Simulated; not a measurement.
# S6Tl4Sn2, a composed functional: a self-consistent calculation at fixed positions

Program: an electronic-structure code (development build), plane waves with its own PAW datasets. The cell matches entry 1540278 of the Crystallography Open Database, at 1.011 times its volume per atom.

## Input

Lengths are in Å, energies in eV and positions fractional. Keys for the starting density, mixing and convergence are left out.

```yaml
crystal:
  lattice:
    - [0.0, 3.850214, 0.0]
    - [11.567202, -1.925107, 0.0]
    - [0.52223, 0.0, -7.393987]
  atoms:
    - { symbol: S, position: [0.087, 0.174, 0.9884] }
    - { symbol: S, position: [0.913, 0.826, 0.0116] }
    - { symbol: Tl, position: [0.5059, 0.0118, 0.7475] }
    - { symbol: Tl, position: [0.4941, 0.9882, 0.2525] }
    - { symbol: Tl, position: [0.3364, 0.6728, 0.7875] }
    - { symbol: Tl, position: [0.6636, 0.3272, 0.2125] }
    - { symbol: Sn, position: [0.1491, 0.2982, 0.7188] }
    - { symbol: Sn, position: [0.8509, 0.7018, 0.2812] }
    - { symbol: S, position: [0.0894, 0.1788, 0.472] }
    - { symbol: S, position: [0.9106, 0.8212, 0.528] }
    - { symbol: S, position: [0.7141, 0.4282, 0.712] }
    - { symbol: S, position: [0.2859, 0.5718, 0.288] }
kpoints:
  mp_grid: { grid: [5, 2, 3], shift: [0.5, 0.0, 0.0] }
magnetization:
  spin_polarized: false
scf:
  occupations: { method: methfessel_paxton, width: 0.0208 }
  lower_state_search: "off"
hamiltonian:
  pseudopotentials: { kind: paw }
  xc: { exchange: pbe, correlation: pbe }
basis:
  ecutwfc: 420
```

## Result

- Free energy: -63242.0311 eV per cell, -5270.1693 eV per atom (its zero depends on the PAW datasets)
- Energy extrapolated to zero smearing: -63242.0311 eV per cell
- Valence electrons: 116
- k-points at the start of the run: 16
- Spin: not polarised

Electrons near each atom are the smooth valence density's integral over a sphere (radii in Å: S 1.32, Tl 1.40, Sn 1.40). The spheres may overlap, only waves up to 11 Å⁻¹ are summed, and the values aren't ionic charges.

| Atom | Electrons |
|---|---|
| S 1 | 5.27 |
| S 2 | 5.27 |
| Tl 3 | 11.14 |
| Tl 4 | 11.14 |
| Tl 5 | 11.15 |
| Tl 6 | 11.15 |
| Sn 7 | 12.40 |
| Sn 8 | 12.40 |
| S 9 | 5.28 |
| S 10 | 5.28 |
| S 11 | 5.32 |
| S 12 | 5.32 |

Long-wave Fourier components of the smooth valence density, as its integral over the cell times exp(-iG·r), in electrons:

| h k l | d, Å | Re | Im |
|---|---|---|---|
| 0 1 0 | 11.539 | 5.09 | 0.00 |
| 0 0 1 | 7.394 | -2.21 | 0.00 |
| 0 1 1 | 6.435 | 9.59 | 0.00 |
| 0 1 -1 | 6.035 | -7.22 | 0.00 |
| 0 2 0 | 5.769 | -15.9 | 0.00 |
| 0 2 1 | 4.712 | -1.03 | 0.00 |
| 0 2 -1 | 4.401 | 0.27 | 0.00 |
| 0 3 0 | 3.846 | 32.9 | 0.00 |
| 1 0 0 | 3.798 | -3.77 | 0.00 |
| 1 -1 0 | 3.798 | -3.77 | 0.00 |
| 0 0 2 | 3.697 | -41.1 | 0.00 |
| 0 1 2 | 3.595 | -4.60 | 0.00 |
| 0 3 1 | 3.515 | 1.74 | 0.00 |
| 0 1 -2 | 3.451 | 17.9 | 0.00 |

This state isn't known to be the ground state.
